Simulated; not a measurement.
# Nb3, r2SCAN: a self-consistent calculation at fixed positions

Program: an electronic-structure code (development build), plane waves with its own PAW datasets. The system is an isolated atom, molecule or cluster in a periodic box.

## Input

Lengths are in Å, energies in eV and positions fractional. Keys for the starting density, mixing and convergence are left out.

```yaml
crystal:
  lattice:
    - [12.291574, 0.0, 0.0]
    - [0.0, 16.049128, 0.0]
    - [0.0, 0.0, 11.699675]
  atoms:
    - { symbol: Nb, position: [0.500531931, 0.502171267, 0.501657134] }
    - { symbol: Nb, position: [0.551561623, 0.3434463, 0.52887464] }
    - { symbol: Nb, position: [0.448438377, 0.6565537, 0.47112536] }
kpoints:
  mp_grid: { grid: [1, 1, 1], shift: [0.0, 0.0, 0.0] }
magnetization:
  spin_polarized: false
scf:
  occupations: { method: fermi_dirac }
  lower_state_search: "off"
hamiltonian:
  pseudopotentials: { kind: paw }
  xc: r2scan
total_charge: 1
basis:
  ecutwfc: 500
```

## Result

- Free energy: -13668.2735 eV per cell, -4556.0912 eV per atom (its zero depends on the PAW datasets)
- Energy extrapolated to zero smearing: -13667.9426 eV per cell
- Valence electrons: 38
- k-points at the start of the run: 1
- Spin: not polarised

Electrons near each atom are the smooth valence density's integral over a sphere (radii in Å: Nb 1.40). The spheres may overlap, only waves up to 11 Å⁻¹ are summed, and the values aren't ionic charges.

| Atom | Electrons |
|---|---|
| Nb 1 | 11.12 |
| Nb 2 | 11.04 |
| Nb 3 | 11.07 |

Long-wave Fourier components of the smooth valence density, as its integral over the cell times exp(-iG·r), in electrons:

| h k l | d, Å | Re | Im |
|---|---|---|---|
| 0 1 0 | 16.049 | -26.4 | 0.18 |
| 1 0 0 | 12.292 | -35.1 | 0.04 |
| 0 0 1 | 11.700 | -35.8 | 0.12 |
| 1 1 0 | 9.758 | 30.6 | -0.20 |
| 1 -1 0 | 9.758 | 18.5 | 0.14 |
| 0 1 1 | 9.454 | 28.3 | -0.28 |
| 0 1 -1 | 9.454 | 21.5 | -0.05 |
| 1 0 1 | 8.474 | 31.9 | -0.15 |
| 1 0 -1 | 8.474 | 34.4 | 0.08 |
| 0 2 0 | 8.025 | 3.39 | -0.33 |
| 1 1 1 | 7.494 | -31.4 | 0.31 |
| 1 1 -1 | 7.494 | -26.5 | 0.08 |
| 1 -1 1 | 7.494 | -13.7 | -0.02 |
| 1 -1 -1 | 7.494 | -21.3 | -0.24 |

This state isn't known to be the ground state.
